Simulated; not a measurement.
# Sb2Tm2Ni2, r2SCAN: a self-consistent calculation at fixed positions

Program: an electronic-structure code (development build), plane waves with its own PAW datasets. The cell is a crystal's, with a point defect. It was generated, and needn't be a real material.

## Input

Lengths are in Å, energies in eV and positions fractional. Keys for the starting density, mixing and convergence are left out.

```yaml
crystal:
  lattice:
    - [-3.145069, -0.006619, 3.277505]
    - [3.068519, -0.048011, 3.200955]
    - [-0.041392, 6.335755, -0.05463]
  atoms:
    - { symbol: Sb, position: [0.028214, 0.024899, 0.504506] }
    - { symbol: Tm, position: [0.49187, 0.497042, 0.997124] }
    - { symbol: Ni, position: [0.028882, 0.533429, 0.262749] }
    - { symbol: Ni, position: [0.464352, 0.00995, 0.779408] }
    - { symbol: Sb, position: [0.015438, 0.967938, 0.025451] }
    - { symbol: Tm, position: [0.508403, 0.568323, 0.512831] }
kpoints:
  mp_grid: { grid: [4, 4, 3], shift: [0.0, 0.0, 0.0] }
magnetization:
  spin_polarized: false
scf:
  occupations: { method: fermi_dirac }
  lower_state_search: standard
hamiltonian:
  pseudopotentials: { kind: paw }
  xc: r2scan
basis:
  ecutwfc: 500
```

## Result

- Free energy: -50534.5554 eV per cell, -8422.4259 eV per atom (its zero depends on the PAW datasets)
- Energy extrapolated to zero smearing: -50534.2203 eV per cell
- Valence electrons: 112
- k-points at the start of the run: 26
- Spin: not polarised

Electrons near each atom are the smooth valence density's integral over a sphere (radii in Å: Sb 1.40, Tm 1.40, Ni 1.38). The spheres may overlap, only waves up to 11 Å⁻¹ are summed, and the values aren't ionic charges.

| Atom | Electrons |
|---|---|
| Sb 1 | 13.23 |
| Tm 2 | 21.10 |
| Ni 3 | 17.84 |
| Ni 4 | 17.85 |
| Sb 5 | 13.27 |
| Tm 6 | 21.06 |

Long-wave Fourier components of the smooth valence density, as its integral over the cell times exp(-iG·r), in electrons:

| h k l | d, Å | Re | Im |
|---|---|---|---|
| 0 0 1 | 6.335 | 1.65 | 0.10 |
| 1 0 0 | 4.538 | -14.9 | -9.55 |
| 0 1 0 | 4.430 | -13.1 | 10.3 |
| 1 0 -1 | 3.693 | -4.33 | 30.6 |
| 1 0 1 | 3.685 | -3.53 | -33.4 |
| 0 1 -1 | 3.667 | -1.75 | -30.6 |
| 0 1 1 | 3.594 | 5.82 | 21.7 |
| 1 1 0 | 3.238 | 22.2 | -5.44 |
| 0 0 2 | 3.167 | 23.7 | 1.80 |
| 1 -1 0 | 3.106 | 21.6 | -0.71 |
| 1 1 -1 | 2.904 | -7.43 | 11.5 |
| 1 1 1 | 2.863 | 8.64 | 10.6 |
| 1 -1 1 | 2.804 | 1.80 | -6.87 |
| 1 -1 -1 | 2.774 | -3.07 | -8.98 |

This state isn't known to be the ground state.
